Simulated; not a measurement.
# Tm2Hg2, PBE +U: a self-consistent calculation at fixed positions

Program: an electronic-structure code (development build), plane waves with its own PAW datasets. The cell is a known structure type with other elements put in, at an estimated volume. It was generated, and needn't be a real material.

## Input

Lengths are in Å, energies in eV and positions fractional. Keys for the starting density, mixing and convergence are left out.

```yaml
crystal:
  lattice:
    - [3.59318073, 0.0, 0.0]
    - [0.0, 3.59318073, 0.0]
    - [0.0, 0.0, 7.18636146]
  atoms:
    - { symbol: Tm, position: [0.5, 0.5, 0.25] }
    - { symbol: Tm, position: [0.5, 0.5, 0.75] }
    - { symbol: Hg, position: [0.0, 0.0, 0.0] }
    - { symbol: Hg, position: [0.0, 0.0, 0.5] }
kpoints:
  mp_grid: { grid: [5, 5, 3], shift: [0.0, 0.0, 0.5] }
magnetization:
  spin_polarized: true
scf:
  occupations: { method: gaussian, width: 0.2741 }
hamiltonian:
  pseudopotentials: { kind: paw }
  xc: pbe
  hubbard:
    projectors: all-electron-ortho-atomic
    sites: [{ species: Tm, l: f, u_eff: 2.4 }]
basis:
  ecutwfc: 420
```

## Result

- Free energy: -53451.4564 eV per cell, -13362.8641 eV per atom (its zero depends on the PAW datasets)
- Energy extrapolated to zero smearing: -53451.3869 eV per cell
- Valence electrons: 86
- k-points at the start of the run: 38 (the crystal's symmetry wasn't imposed)
- Spin: collinear
- Total spin moment of the cell: about 2.4 μB

Electrons near each atom are the smooth valence density's integral over a sphere (radii in Å: Tm 1.40, Hg 1.40). The spheres may overlap, only waves up to 11 Å⁻¹ are summed, and the values aren't ionic charges. The spin moments are the program's own, from other spheres that don't overlap.

| Atom | Electrons | Spin moment, μB |
|---|---|---|
| Tm 1 | 20.90 | 1.21 |
| Tm 2 | 20.90 | 1.21 |
| Hg 3 | 18.81 | 0.00 |
| Hg 4 | 18.81 | 0.00 |

Long-wave Fourier components of the smooth valence density, as its integral over the cell times exp(-iG·r), in electrons:

| h k l | d, Å | Re | Im |
|---|---|---|---|
| 0 0 2 | 3.593 | -6.07 | 0.00 |
| 0 1 0 | 3.593 | -6.09 | 0.00 |
| 1 0 0 | 3.593 | -6.09 | 0.00 |
| 0 1 2 | 2.541 | 49.7 | 0.00 |
| 0 1 -2 | 2.541 | 49.7 | 0.00 |
| 1 0 2 | 2.541 | 49.7 | 0.00 |
| 1 0 -2 | 2.541 | 49.7 | 0.00 |
| 1 1 0 | 2.541 | 49.7 | 0.00 |
| 1 -1 0 | 2.541 | 49.7 | 0.00 |
| 1 1 2 | 2.075 | -8.10 | 0.00 |
| 1 1 -2 | 2.075 | -8.10 | 0.00 |
| 1 -1 2 | 2.075 | -8.10 | 0.00 |
| 1 -1 -2 | 2.075 | -8.10 | 0.00 |
| 0 0 4 | 1.797 | 33.6 | 0.00 |

This state isn't known to be the ground state. An open f shell has many self-consistent states, and a run often ends in a higher one.
